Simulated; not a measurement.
# PdNiO4, PBE +U: a self-consistent calculation at fixed positions

Program: an electronic-structure code (development build), plane waves with its own PAW datasets. The cell is a crystal's, with a point defect. It was generated, and needn't be a real material.

## Input

Lengths are in Å, energies in eV and positions fractional. Keys for the starting density, mixing and convergence are left out.

```yaml
crystal:
  lattice:
    - [-2.60636, 0.005286, 2.624936]
    - [2.588052, 0.005557, 2.606627]
    - [0.000271, 5.220952, 0.010844]
  atoms:
    - { symbol: Pd, position: [0.00454, 0.978592, 0.003813] }
    - { symbol: Ni, position: [0.508341, 0.500371, 0.501206] }
    - { symbol: O, position: [0.990069, 0.482158, 0.247741] }
    - { symbol: O, position: [0.488727, 0.976807, 0.742205] }
    - { symbol: O, position: [0.006421, 0.504875, 0.740114] }
    - { symbol: O, position: [0.517312, 0.001226, 0.267606] }
kpoints:
  mp_grid: { grid: [5, 5, 4], shift: [0.0, 0.0, 0.0] }
magnetization:
  spin_polarized: true
scf:
  occupations: { method: tetrahedron }
hamiltonian:
  pseudopotentials: { kind: paw }
  xc: pbe
  hubbard:
    projectors: all-electron-ortho-atomic
    sites: [{ species: Ni, l: d, u: 2.7, j: 0.5 }]
total_charge: -2
basis:
  ecutwfc: 420
```

## Result

- Free energy: -15053.7487 eV per cell, -2508.9581 eV per atom (its zero depends on the PAW datasets)
- Valence electrons: 62
- k-points at the start of the run: 51
- Spin: collinear
- Total spin moment of the cell: about 2.4 μB

Electrons near each atom are the smooth valence density's integral over a sphere (radii in Å: Pd 1.40, Ni 1.38, O 0.95). The spheres may overlap, only waves up to 11 Å⁻¹ are summed, and the values aren't ionic charges. The spin moments are the program's own, from other spheres that don't overlap.

| Atom | Electrons | Spin moment, μB |
|---|---|---|
| Pd 1 | 17.30 | -0.06 |
| Ni 2 | 17.44 | 1.52 |
| O 3 | 5.57 | 0.21 |
| O 4 | 5.57 | 0.22 |
| O 5 | 5.57 | 0.23 |
| O 6 | 5.58 | 0.22 |

Eigenvalues of the Hubbard occupation matrices (spin up; spin down):

- Ni 2 3d: 0.99 0.99 0.99 1.00 1.00; 0.43 0.48 0.58 0.99 0.99

Long-wave Fourier components of the smooth valence density, as its integral over the cell times exp(-iG·r), in electrons:

| h k l | d, Å | Re | Im |
|---|---|---|---|
| 0 0 1 | 5.221 | -1.95 | -0.22 |
| 1 0 0 | 3.699 | -1.41 | 0.69 |
| 0 1 0 | 3.673 | -1.59 | 2.08 |
| 1 0 1 | 3.022 | 26.9 | -1.47 |
| 1 0 -1 | 3.014 | 24.4 | -0.64 |
| 0 1 1 | 3.008 | 23.3 | 1.05 |
| 0 1 -1 | 3.000 | 25.7 | 1.89 |
| 1 1 0 | 2.616 | 6.88 | -0.42 |
| 0 0 2 | 2.611 | 6.88 | -0.81 |
| 1 -1 0 | 2.597 | 6.63 | -1.34 |
| 1 1 1 | 2.342 | -1.59 | 1.45 |
| 1 1 -1 | 2.335 | -2.26 | 1.69 |
| 1 -1 -1 | 2.325 | -2.19 | -0.79 |
| 1 -1 1 | 2.325 | -1.84 | -1.08 |

This state isn't known to be the ground state.
